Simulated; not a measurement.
# As4Ta2, PBE0: a self-consistent calculation at fixed positions

Program: an electronic-structure code (development build), plane waves with its own PAW datasets. The cell is a known structure type with other elements put in, at an estimated volume. It was generated, and needn't be a real material.

## Input

Lengths are in Å, energies in eV and positions fractional. Keys for the starting density, mixing and convergence are left out.

```yaml
crystal:
  lattice:
    - [3.662795, 0.0, 0.0]
    - [0.0, 3.662795, 0.0]
    - [0.0, 0.0, 7.472998]
  atoms:
    - { symbol: As, position: [0.0, 0.0, 0.0] }
    - { symbol: As, position: [0.5, 0.5, 0.0] }
    - { symbol: As, position: [0.5, 0.0, 0.63] }
    - { symbol: As, position: [0.0, 0.5, 0.37] }
    - { symbol: Ta, position: [0.5, 0.0, 0.27] }
    - { symbol: Ta, position: [0.0, 0.5, 0.73] }
kpoints:
  mp_grid: { grid: [3, 3, 2], shift: [0, 0, 0] }
magnetization:
  spin_polarized: false
scf:
  occupations: { method: fermi_dirac, width: 0.0939 }
hamiltonian:
  pseudopotentials: { kind: paw }
  xc: pbe0
basis:
  ecutwfc: 420
```

## Result

The hybrid ran on the mesh above. Its free energy and density were then corrected to a 5×5×3 mesh, by adding the change that a PBE run showed between the two meshes.

- Free energy: -39290.8771 eV per cell, -6548.4795 eV per atom (its zero depends on the PAW datasets)
- Valence electrons: 86
- k-points at the start of the run: 6
- Spin: not polarised

Electrons near each atom are the smooth valence density's integral over a sphere (radii in Å: As 1.40, Ta 1.40). The spheres may overlap, only waves up to 11 Å⁻¹ are summed, and the values aren't ionic charges.

| Atom | Electrons |
|---|---|
| As 1 | 14.48 |
| As 2 | 14.48 |
| As 3 | 14.37 |
| As 4 | 14.37 |
| Ta 5 | 11.21 |
| Ta 6 | 11.21 |

Long-wave Fourier components of the smooth valence density, as the integral over the cell of the density times exp(-iG·r), in electrons:

| h k l | d, Å | Re | Im |
|---|---|---|---|
| 0 0 1 | 7.473 | 5.80 | 0.00 |
| 0 0 2 | 3.736 | 5.59 | 0.00 |
| 0 1 1 | 3.289 | 0.00 | 1.23 |
| 0 1 -1 | 3.289 | 0.00 | -1.23 |
| 1 0 1 | 3.289 | 0.00 | -1.23 |
| 1 0 -1 | 3.289 | 0.00 | 1.23 |
| 0 1 2 | 2.616 | 0.00 | -15.6 |
| 0 1 -2 | 2.616 | 0.00 | 15.6 |
| 1 0 2 | 2.616 | 0.00 | 15.6 |
| 1 0 -2 | 2.616 | 0.00 | -15.6 |
| 1 1 0 | 2.590 | -10.7 | 0.00 |
| 1 -1 0 | 2.590 | -10.7 | 0.00 |
| 0 0 3 | 2.491 | 34.6 | 0.00 |
| 1 1 1 | 2.447 | 30.4 | 0.00 |

This state isn't known to be the ground state.
